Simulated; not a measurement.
# EuCrO3, r2SCAN +U with spin-orbit coupling: a self-consistent calculation at fixed positions

Program: an electronic-structure code (development build), plane waves with its own PAW datasets. The cell is a known structure type with other elements put in, at an estimated volume. It was generated, and needn't be a real material.

## Input

Lengths are in Å, energies in eV and positions fractional. Keys for the starting density, mixing and convergence are left out.

```yaml
crystal:
  lattice:
    - [3.952999, 0.0, 0.0]
    - [0.0, 3.952999, 0.0]
    - [0.0, 0.0, 3.952999]
  atoms:
    - { symbol: Eu, position: [0.5, 0.5, 0.5], spin: 7, spin_axis: [0.0, 0.0, 1.0] }
    - { symbol: Cr, position: [0.0, 0.0, 0.0], spin: -3, spin_axis: [0.0, 0.0, 1.0] }
    - { symbol: O, position: [0.5, 0.0, 0.0] }
    - { symbol: O, position: [0.0, 0.5, 0.0] }
    - { symbol: O, position: [0.0, 0.0, 0.5] }
kpoints:
  mp_grid: { grid: [5, 5, 5], shift: [0.0, 0.0, 0.0] }
magnetization:
  noncollinear: true
  spin_orbit: true
scf:
  occupations: { method: fermi_dirac }
hamiltonian:
  pseudopotentials: { kind: paw_fr }
  xc: r2scan
  hubbard:
    projectors: all-electron-ortho-atomic
    sites:
      - { species: Cr, l: d, u: 3.17, j: 0.99 }
      - { species: Eu, l: f, u: 4.9, j: 0.42 }
basis:
  ecutwfc: 500
```

## Result

- Free energy: -13853.5153 eV per cell, -2770.7031 eV per atom (its zero depends on the PAW datasets)
- Energy extrapolated to zero smearing: -13853.4474 eV per cell
- Valence electrons: 49
- k-points at the start of the run: 18
- Spin: spinor wavefunctions
- Total spin moment of the cell: about (0.0, 0.0, 3.6) μB

Electrons near each atom are the smooth valence density's integral over a sphere (radii in Å: Eu 1.40, Cr 1.40, O 0.95). The spheres may overlap, only waves up to 11 Å⁻¹ are summed, and the values aren't ionic charges. The spin moments are the program's own, under a smooth weight round each atom that overlaps its neighbours', so an atom can show some of a neighbour's spin and they needn't add up to the total.

| Atom | Electrons | Spin moment (x, y, z), μB |
|---|---|---|
| Eu 1 | 14.48 | 0.00, 0.00, 6.08 |
| Cr 2 | 14.06 | 0.00, 0.00, -2.37 |
| O 3 | 5.72 | 0.00, 0.00, -0.25 |
| O 4 | 5.72 | 0.00, 0.00, -0.25 |
| O 5 | 5.73 | 0.00, 0.00, -0.29 |

Eigenvalues of the Hubbard occupation matrices (spin and orbital together):

- Eu 1 4f: 0.00 0.00 0.00 0.00 0.01 0.01 0.01 0.42 1.00 1.00 1.00 1.00 1.00 1.00
- Cr 2 3d: 0.10 0.10 0.10 0.27 0.27 0.28 0.28 0.93 0.94 0.95

Long-wave Fourier components of the smooth valence density, as the integral over the cell of the density times exp(-iG·r), in electrons:

| h k l | d, Å | Re | Im |
|---|---|---|---|
| 0 0 1 | 3.953 | 4.15 | 0.00 |
| 0 1 0 | 3.953 | 4.15 | 0.00 |
| 1 0 0 | 3.953 | 4.15 | 0.00 |
| 0 1 1 | 2.795 | 13.4 | 0.00 |
| 0 1 -1 | 2.795 | 13.4 | 0.00 |
| 1 0 1 | 2.795 | 13.4 | 0.00 |
| 1 0 -1 | 2.795 | 13.4 | 0.00 |
| 1 1 0 | 2.795 | 13.4 | 0.00 |
| 1 -1 0 | 2.795 | 13.4 | 0.00 |
| 1 1 1 | 2.282 | -10.5 | 0.00 |
| 1 1 -1 | 2.282 | -10.5 | 0.00 |
| 1 -1 1 | 2.282 | -10.5 | 0.00 |
| 1 -1 -1 | 2.282 | -10.5 | 0.00 |
| 0 0 2 | 1.976 | 21.2 | 0.00 |

This state isn't known to be the ground state.
